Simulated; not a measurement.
# AuCs, a composed functional: a self-consistent calculation at fixed positions

Program: an electronic-structure code (development build), plane waves with its own PAW datasets. The cell is a known structure type with other elements put in, then strained and with its atoms displaced. It was generated, and needn't be a real material.

## Input

Lengths are in Å, energies in eV and positions fractional. Keys for the starting density, mixing and convergence are left out.

```yaml
crystal:
  lattice:
    - [4.025223, -0.097016, -0.013741]
    - [-0.097016, 4.00554, 0.059342]
    - [-0.013741, 0.059342, 3.976719]
  atoms:
    - { symbol: Au, position: [0.047042, 0.006477, 0.023566] }
    - { symbol: Cs, position: [0.489044, 0.508504, 0.442862] }
kpoints:
  mp_grid: { grid: [3, 3, 3], shift: [0, 0, 0] }
magnetization:
  spin_polarized: false
scf:
  occupations: { method: fermi_dirac }
hamiltonian:
  pseudopotentials: { kind: paw }
  xc: { preset: r2scan0, exx: 0.386 }
basis:
  ecutwfc: 500
```

## Result

The hybrid ran on the mesh above. Its free energy and density were then corrected to a 5×5×5 mesh, by adding the change that an r2SCAN run showed between the two meshes.

- Free energy: -18845.5414 eV per cell, -9422.7707 eV per atom (its zero depends on the PAW datasets)
- Valence electrons: 28
- k-points at the start of the run: 14
- Spin: not polarised

Electrons near each atom are the smooth valence density's integral over a sphere (radii in Å: Au 1.40, Cs 1.40). The spheres may overlap, only waves up to 11 Å⁻¹ are summed, and the values aren't ionic charges.

| Atom | Electrons |
|---|---|
| Au 1 | 17.91 |
| Cs 2 | 6.72 |

Long-wave Fourier components of the smooth valence density, as its integral over the cell times exp(-iG·r), in electrons:

| h k l | d, Å | Re | Im |
|---|---|---|---|
| 1 0 0 | 4.022 | 9.24 | -4.54 |
| 0 1 0 | 4.001 | 9.85 | -0.34 |
| 0 0 1 | 3.975 | 9.97 | -3.74 |
| 1 -1 0 | 2.907 | 13.9 | -2.57 |
| 0 1 1 | 2.862 | 13.7 | -1.33 |
| 1 0 -1 | 2.835 | 13.6 | -2.40 |
| 1 0 1 | 2.819 | 12.4 | -3.73 |
| 0 1 -1 | 2.779 | 13.2 | 0.19 |
| 1 1 0 | 2.770 | 12.8 | -3.59 |
| 1 -1 -1 | 2.376 | 7.60 | -0.61 |
| 1 -1 1 | 2.318 | 6.89 | -4.15 |
| 1 1 1 | 2.291 | 6.45 | -4.57 |
| 1 1 -1 | 2.256 | 7.20 | -1.17 |
| 2 0 0 | 2.011 | 6.54 | -3.92 |

This state isn't known to be the ground state.
